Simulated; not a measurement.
# Ba2Ti2O6, r2SCAN: a self-consistent calculation at fixed positions

Program: an electronic-structure code (development build), plane waves with its own PAW datasets. The cell matches entry 9014179 of the Crystallography Open Database, at 0.967 times its volume per atom.

## Input

Lengths are in Å, energies in eV and positions fractional. Keys for the starting density, mixing and convergence are left out.

```yaml
crystal:
  lattice:
    - [3.96141913, 0.0, 0.0]
    - [0.01065094, 3.96140924, 0.0]
    - [0.02130189, 0.02124255, 7.92277891]
  atoms:
    - { symbol: Ba, position: [0.0, 0.0, 0.0] }
    - { symbol: Ba, position: [0.0, 0.0, 0.5] }
    - { symbol: Ti, position: [0.4864, 0.4864, 0.2432] }
    - { symbol: Ti, position: [0.4864, 0.4864, 0.7432] }
    - { symbol: O, position: [0.5093, 0.5093, 0.00905] }
    - { symbol: O, position: [0.5093, 0.5093, 0.50905] }
    - { symbol: O, position: [0.0181, 0.5093, 0.25465] }
    - { symbol: O, position: [0.0181, 0.5093, 0.75465] }
    - { symbol: O, position: [0.5093, 0.0181, 0.25465] }
    - { symbol: O, position: [0.5093, 0.0181, 0.75465] }
kpoints:
  mp_grid: { grid: [5, 5, 3], shift: [0.5, 0.5, 0.0] }
magnetization:
  spin_polarized: true
scf:
  occupations: { method: fermi_dirac }
hamiltonian:
  pseudopotentials: { kind: paw }
  xc: r2scan
basis:
  ecutwfc: 500
```

## Result

- Free energy: -20367.5436 eV per cell, -2036.7544 eV per atom (its zero depends on the PAW datasets)
- Energy extrapolated to zero smearing: -20367.5436 eV per cell
- Valence electrons: 80
- k-points at the start of the run: 24
- Spin: collinear, with every site's spin moment under 0.01 μB

Electrons near each atom are the smooth valence density's integral over a sphere (radii in Å: Ba 1.40, Ti 1.40, O 0.95). The spheres may overlap, only waves up to 11 Å⁻¹ are summed, and the values aren't ionic charges.

| Atom | Electrons |
|---|---|
| Ba 1 | 7.46 |
| Ba 2 | 7.46 |
| Ti 3 | 12.06 |
| Ti 4 | 12.06 |
| O 5 | 5.78 |
| O 6 | 5.78 |
| O 7 | 5.78 |
| O 8 | 5.78 |
| O 9 | 5.78 |
| O 10 | 5.78 |

Long-wave Fourier components of the smooth valence density, as its integral over the cell times exp(-iG·r), in electrons:

| h k l | d, Å | Re | Im |
|---|---|---|---|
| 0 1 0 | 3.961 | -17.0 | -1.47 |
| 1 0 0 | 3.961 | -17.0 | -1.47 |
| 0 0 2 | 3.961 | -17.0 | -1.47 |
| 1 1 0 | 2.805 | 10.8 | 4.37 |
| 0 1 2 | 2.805 | 10.8 | 4.37 |
| 1 0 2 | 2.805 | 10.8 | 4.37 |
| 1 -1 0 | 2.797 | 10.8 | 0.00 |
| 0 1 -2 | 2.797 | 10.8 | 0.00 |
| 1 0 -2 | 2.797 | 10.8 | 0.00 |
| 1 1 2 | 2.293 | 13.8 | -7.96 |
| 1 1 -2 | 2.285 | 13.9 | -2.66 |
| 1 -1 2 | 2.285 | 13.9 | -2.66 |
| 1 -1 -2 | 2.285 | 13.9 | 2.66 |
| 0 2 0 | 1.981 | 28.9 | -1.23 |

This state isn't known to be the ground state.
